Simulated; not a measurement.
# RuBi2B2, PBEsol: a self-consistent calculation at fixed positions

Program: an electronic-structure code (development build), plane waves with its own PAW datasets. The cell is a known structure type with other elements put in, at an estimated volume. It was generated, and needn't be a real material.

## Input

Lengths are in Å, energies in eV and positions fractional. Keys for the starting density, mixing and convergence are left out.

```yaml
crystal:
  lattice:
    - [0.770442, -3.598385, 0.0]
    - [0.770442, -1.716713, -3.162484]
    - [8.018, 3.598385, 0.0]
  atoms:
    - { symbol: Ru, position: [0.0, 0.0, 0.0] }
    - { symbol: Bi, position: [0.784, 0.608, 0.176] }
    - { symbol: Bi, position: [0.216, 0.392, 0.824] }
    - { symbol: B, position: [0.576, 0.212, 0.364] }
    - { symbol: B, position: [0.424, 0.788, 0.636] }
kpoints:
  mp_grid: { grid: [6, 6, 2], shift: [0.5, 0.0, 0.0] }
magnetization:
  spin_polarized: false
scf:
  occupations: { method: fermi_dirac, width: 0.0113 }
  lower_state_search: "off"
hamiltonian:
  pseudopotentials: { kind: paw }
  xc: pbesol
basis:
  ecutwfc: 420
```

## Result

- Free energy: -30596.8974 eV per cell, -6119.3795 eV per atom (its zero depends on the PAW datasets)
- Energy extrapolated to zero smearing: -30596.8969 eV per cell
- Valence electrons: 52
- k-points at the start of the run: 24
- Spin: not polarised

Electrons near each atom are the smooth valence density's integral over a sphere (radii in Å: Ru 1.40, Bi 1.40, B 1.15). The spheres may overlap, only waves up to 11 Å⁻¹ are summed, and the values aren't ionic charges.

| Atom | Electrons |
|---|---|
| Ru 1 | 15.60 |
| Bi 2 | 13.07 |
| Bi 3 | 13.07 |
| B 4 | 2.08 |
| B 5 | 2.08 |

Long-wave Fourier components of the smooth valence density, as its integral over the cell times exp(-iG·r), in electrons:

| h k l | d, Å | Re | Im |
|---|---|---|---|
| 0 0 1 | 8.528 | 23.6 | 0.00 |
| 0 0 2 | 4.264 | -0.78 | 0.00 |
| 1 0 -1 | 3.163 | -2.12 | 0.00 |
| 0 1 0 | 3.163 | -2.12 | 0.00 |
| 1 1 0 | 3.163 | -2.12 | 0.00 |
| 1 0 0 | 3.092 | 11.2 | 0.00 |
| 0 1 1 | 3.092 | 11.2 | 0.00 |
| 1 1 -1 | 3.092 | 11.2 | 0.00 |
| 1 0 -2 | 2.852 | -2.95 | 0.00 |
| 0 1 -1 | 2.852 | -2.95 | 0.00 |
| 1 1 1 | 2.852 | -2.95 | 0.00 |
| 0 0 3 | 2.843 | -3.52 | 0.00 |
| 1 0 1 | 2.705 | 24.0 | 0.00 |
| 1 1 -2 | 2.705 | 24.0 | 0.00 |

This state isn't known to be the ground state.
